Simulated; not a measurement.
# Cl2V, PBE: a self-consistent calculation at fixed positions

Program: an electronic-structure code (development build), plane waves with its own PAW datasets. The cell is a known structure type with other elements put in, at an estimated volume. It was generated, and needn't be a real material.

## Input

Lengths are in Å, energies in eV and positions fractional. Keys for the starting density, mixing and convergence are left out.

```yaml
crystal:
  lattice:
    - [3.5696221, 0.0, 0.0]
    - [-1.78481105, 3.09138434, 0.0]
    - [0.0, 0.0, 5.81080729]
  atoms:
    - { symbol: Cl, position: [0.3333, 0.6667, 0.23] }
    - { symbol: Cl, position: [0.6667, 0.3333, 0.77] }
    - { symbol: V, position: [0.0, 0.0, 0.0], spin: 2, spin_axis: [1.0, 0.0, 0.0] }
kpoints:
  mp_grid: { grid: [6, 6, 3], shift: [0.0, 0.0, 0.5] }
magnetization:
  noncollinear: true
  spin_orbit: false
  spin_spiral: { q: [0.333333, 0.0, 0.0] }
scf:
  occupations: { method: methfessel_paxton, width: 0.0295 }
hamiltonian:
  pseudopotentials: { kind: paw }
  xc: pbe
basis:
  ecutwfc: 420
```

## Result

- Free energy: -5074.8942 eV per cell, -1691.6314 eV per atom (its zero depends on the PAW datasets)
- Energy extrapolated to zero smearing: -5074.8942 eV per cell
- Valence electrons: 27
- k-points at the start of the run: 56
- Spin: spinor wavefunctions

Electrons near each atom are the smooth valence density's integral over a sphere (radii in Å: Cl 1.28, V 1.40). The spheres may overlap, only waves up to 11 Å⁻¹ are summed, and the values aren't ionic charges. The spin moments are the program's own, under a smooth weight round each atom that overlaps its neighbours', so an atom can show some of a neighbour's spin and they needn't add up to the total. Each is in the spiral's frame at its atom.

| Atom | Electrons | Spin moment (x, y, z), μB |
|---|---|---|
| Cl 1 | 6.30 | 0.04, -0.01, 0.00 |
| Cl 2 | 6.30 | 0.04, 0.01, 0.00 |
| V 3 | 12.11 | 2.29, 0.00, 0.00 |

Long-wave Fourier components of the smooth valence density, as its integral over the cell times exp(-iG·r), in electrons:

| h k l | d, Å | Re | Im |
|---|---|---|---|
| 0 0 1 | 5.811 | 12.7 | 0.00 |
| 1 0 0 | 3.091 | 4.90 | 0.00 |
| 0 1 0 | 3.091 | 4.89 | 0.00 |
| 1 -1 0 | 3.091 | 4.89 | 0.00 |
| 0 0 2 | 2.905 | 1.80 | 0.00 |
| 1 0 1 | 2.729 | 2.23 | 0.00 |
| 1 0 -1 | 2.729 | 12.6 | 0.00 |
| 0 1 1 | 2.729 | 12.6 | 0.00 |
| 0 1 -1 | 2.729 | 2.22 | 0.00 |
| 1 -1 1 | 2.729 | 12.6 | 0.00 |
| 1 -1 -1 | 2.729 | 2.22 | 0.00 |
| 0 1 2 | 2.117 | 8.59 | 0.00 |
| 0 1 -2 | 2.117 | 7.02 | 0.00 |
| 1 0 2 | 2.117 | 7.03 | 0.00 |

This state isn't known to be the ground state.
